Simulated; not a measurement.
# C2H4Cl2F2, PBE: a self-consistent calculation at fixed positions

Program: an electronic-structure code (development build), plane waves with its own PAW datasets. The cell matches entry 2013049 of the Crystallography Open Database, at 1.001 times its volume per atom.

## Input

Lengths are in Å, energies in eV and positions fractional. Keys for the starting density, mixing and convergence are left out.

```yaml
crystal:
  lattice:
    - [6.770838, 0.0, 0.0]
    - [0.0, 4.149684, 0.0]
    - [-1.56927, 0.0, 4.771572]
  atoms:
    - { symbol: C, position: [0.1916, 0.8602, 0.3506] }
    - { symbol: C, position: [0.8084, 0.3602, 0.6494] }
    - { symbol: H, position: [0.15, 0.6089, 0.292] }
    - { symbol: H, position: [0.85, 0.1089, 0.708] }
    - { symbol: H, position: [0.265, 0.894, 0.572] }
    - { symbol: H, position: [0.735, 0.394, 0.428] }
    - { symbol: Cl, position: [0.3661, 0.9939, 0.1699] }
    - { symbol: Cl, position: [0.6339, 0.4939, 0.8301] }
    - { symbol: F, position: [0.014, 0.0425, 0.2628] }
    - { symbol: F, position: [0.986, 0.5425, 0.7372] }
kpoints:
  mp_grid: { grid: [3, 4, 4], shift: [0.5, 0.5, 0.0] }
magnetization:
  spin_polarized: false
scf:
  occupations: { method: fermi_dirac }
  lower_state_search: "off"
hamiltonian:
  pseudopotentials: { kind: paw }
  xc: pbe
basis:
  ecutwfc: 420
```

## Result

- Free energy: -4341.5899 eV per cell, -434.1590 eV per atom (its zero depends on the PAW datasets)
- Energy extrapolated to zero smearing: -4341.5899 eV per cell
- Valence electrons: 40
- k-points at the start of the run: 14
- Spin: not polarised

Electrons near each atom are the smooth valence density's integral over a sphere (radii in Å: C 1.06, H 0.66, Cl 1.28, F 0.96). The spheres may overlap, only waves up to 11 Å⁻¹ are summed, and the values aren't ionic charges.

| Atom | Electrons |
|---|---|
| C 1 | 4.74 |
| C 2 | 4.74 |
| H 3 | 0.87 |
| H 4 | 0.87 |
| H 5 | 0.90 |
| H 6 | 0.90 |
| Cl 7 | 6.34 |
| Cl 8 | 6.34 |
| F 9 | 6.82 |
| F 10 | 6.82 |

Long-wave Fourier components of the smooth valence density, as its integral over the cell times exp(-iG·r), in electrons:

| h k l | d, Å | Re | Im |
|---|---|---|---|
| 1 0 0 | 6.432 | 8.51 | 0.00 |
| 0 0 1 | 4.772 | -1.45 | 0.00 |
| 1 0 -1 | 4.577 | 7.26 | 0.00 |
| 1 1 0 | 3.487 | 5.26 | -10.3 |
| 1 -1 0 | 3.487 | -5.26 | -10.3 |
| 1 0 1 | 3.362 | -14.9 | 0.00 |
| 2 0 0 | 3.216 | 4.79 | 0.00 |
| 2 0 -1 | 3.164 | 1.07 | 0.00 |
| 0 1 1 | 3.131 | 0.70 | -17.9 |
| 0 1 -1 | 3.131 | -0.70 | 17.9 |
| 1 1 -1 | 3.074 | -1.26 | 6.31 |
| 1 -1 -1 | 3.074 | 1.26 | 6.31 |
| 1 1 1 | 2.612 | -3.87 | -6.42 |
| 1 -1 1 | 2.612 | 3.87 | -6.42 |

This state isn't known to be the ground state.
